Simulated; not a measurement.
# C2Fe2O6, PBE: a self-consistent calculation at fixed positions

Program: an electronic-structure code (development build), plane waves with its own PAW datasets. The cell is a known structure type with other elements put in, then strained and with its atoms displaced. It was generated, and needn't be a real material.

## Input

Lengths are in Å, energies in eV and positions fractional. Keys for the starting density, mixing and convergence are left out.

```yaml
crystal:
  lattice:
    - [2.344727, 4.076523, -0.002868]
    - [-2.371047, 4.091719, 0.017875]
    - [-0.012889, -2.713699, 4.939116]
  atoms:
    - { symbol: C, position: [0.249101, 0.248515, 0.747292] }
    - { symbol: C, position: [0.749704, 0.746618, 0.253473] }
    - { symbol: Fe, position: [0.993733, 0.002906, 0.999213] }
    - { symbol: Fe, position: [0.505777, 0.499291, 0.510379] }
    - { symbol: O, position: [0.545629, 0.939301, 0.750058] }
    - { symbol: O, position: [0.250004, 0.542086, 0.744724] }
    - { symbol: O, position: [0.949817, 0.245407, 0.74361] }
    - { symbol: O, position: [0.448402, 0.059779, 0.24423] }
    - { symbol: O, position: [0.759491, 0.450349, 0.247403] }
    - { symbol: O, position: [0.053087, 0.747252, 0.254325] }
kpoints:
  mp_grid: { grid: [5, 5, 4], shift: [0.0, 0.0, 0.0] }
magnetization:
  spin_polarized: false
scf:
  occupations: { method: fermi_dirac }
  lower_state_search: "off"
hamiltonian:
  pseudopotentials: { kind: paw }
  xc: pbe
basis:
  ecutwfc: 420
```

## Result

- Free energy: -12860.6802 eV per cell, -1286.0680 eV per atom (its zero depends on the PAW datasets)
- Energy extrapolated to zero smearing: -12860.6375 eV per cell
- Valence electrons: 76
- k-points at the start of the run: 51
- Spin: not polarised

Electrons near each atom are the smooth valence density's integral over a sphere (radii in Å: C 1.06, Fe 1.40, O 0.95). The spheres may overlap, only waves up to 11 Å⁻¹ are summed, and the values aren't ionic charges.

| Atom | Electrons |
|---|---|
| C 1 | 4.71 |
| C 2 | 4.70 |
| Fe 3 | 15.73 |
| Fe 4 | 15.88 |
| O 5 | 5.76 |
| O 6 | 5.78 |
| O 7 | 5.78 |
| O 8 | 5.72 |
| O 9 | 5.81 |
| O 10 | 5.75 |

Long-wave Fourier components of the smooth valence density, as its integral over the cell times exp(-iG·r), in electrons:

| h k l | d, Å | Re | Im |
|---|---|---|---|
| 0 0 1 | 4.944 | -0.34 | 0.96 |
| 0 1 0 | 3.957 | -0.24 | -0.49 |
| 1 1 -1 | 3.934 | -0.73 | -0.59 |
| 1 0 0 | 3.921 | 0.25 | 0.69 |
| 1 1 0 | 3.583 | 16.0 | -0.39 |
| 1 0 -1 | 3.578 | 15.9 | 1.25 |
| 0 1 -1 | 3.571 | 16.9 | 0.27 |
| 0 1 1 | 2.762 | 28.3 | -0.69 |
| 1 1 -2 | 2.740 | 28.8 | 1.28 |
| 1 0 1 | 2.734 | 27.7 | -0.75 |
| 0 0 2 | 2.472 | -5.62 | -1.96 |
| 1 0 -2 | 2.404 | 0.02 | -0.61 |
| 1 1 1 | 2.404 | 0.24 | 1.24 |
| 0 1 -2 | 2.392 | 0.97 | -1.57 |

This state isn't known to be the ground state.
